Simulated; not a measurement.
# Gd2O2S, r2SCAN: a self-consistent calculation at fixed positions

Program: an electronic-structure code (development build), plane waves with its own PAW datasets. The cell is a slab in vacuum. It was generated, and needn't be a real material.

## Input

Lengths are in Å, energies in eV and positions fractional. Keys for the starting density, mixing and convergence are left out.

```yaml
crystal:
  lattice:
    - [3.724594, 0.0, 0.0]
    - [-0.001712, 6.647739, 0.0]
    - [0.0, 0.0, 19.15818832]
  atoms:
    - { symbol: Gd, position: [0.412686, 0.28129, 0.50164307] }
    - { symbol: Gd, position: [0.908479, 0.70707, 0.55009097] }
    - { symbol: O, position: [0.401386, 0.654215, 0.50137683] }
    - { symbol: O, position: [0.884764, 0.353985, 0.55632548] }
    - { symbol: S, position: [0.913526, 0.008636, 0.44367452] }
kpoints:
  mp_grid: { grid: [5, 3, 1], shift: [0.0, 0.0, 0.0] }
magnetization:
  spin_polarized: false
scf:
  occupations: { method: fermi_dirac }
  lower_state_search: standard
hamiltonian:
  pseudopotentials: { kind: paw }
  xc: r2scan
efield:
  axis: 3
  dipole_correction: true
  amplitude: 0.01
basis:
  ecutwfc: 500
```

## Result

- Free energy: -20725.3175 eV per cell, -4145.0635 eV per atom (its zero depends on the PAW datasets)
- Valence electrons: 54
- Spin: not polarised

Electrons near each atom are the smooth valence density's integral over a sphere (radii in Å: Gd 1.40, O 0.95, S 1.32). The spheres may overlap, only waves up to 11 Å⁻¹ are summed, and the values aren't ionic charges.

| Atom | Electrons |
|---|---|
| Gd 1 | 15.90 |
| Gd 2 | 16.06 |
| O 3 | 5.71 |
| O 4 | 5.70 |
| S 5 | 5.20 |

Long-wave Fourier components of the smooth valence density, as its integral over the cell times exp(-iG·r), in electrons:

| h k l | d, Å | Re | Im |
|---|---|---|---|
| 0 0 1 | 19.158 | -51.6 | 5.60 |
| 0 0 2 | 9.579 | 45.1 | -10.4 |
| 0 1 0 | 6.648 | -8.79 | -0.45 |
| 0 0 3 | 6.386 | -35.8 | 13.8 |
| 0 1 1 | 6.280 | 5.86 | -3.66 |
| 0 1 -1 | 6.280 | 11.4 | 5.27 |
| 0 1 2 | 5.461 | -3.05 | 6.21 |
| 0 1 -2 | 5.461 | -13.3 | -9.84 |
| 0 0 4 | 4.790 | 25.5 | -15.3 |
| 0 1 3 | 4.605 | 0.63 | -6.78 |
| 0 1 -3 | 4.605 | 14.1 | 13.4 |
| 0 1 4 | 3.886 | 1.20 | 5.48 |
| 0 1 -4 | 3.886 | -13.6 | -15.4 |
| 0 0 5 | 3.832 | -16.0 | 15.1 |

This state isn't known to be the ground state.
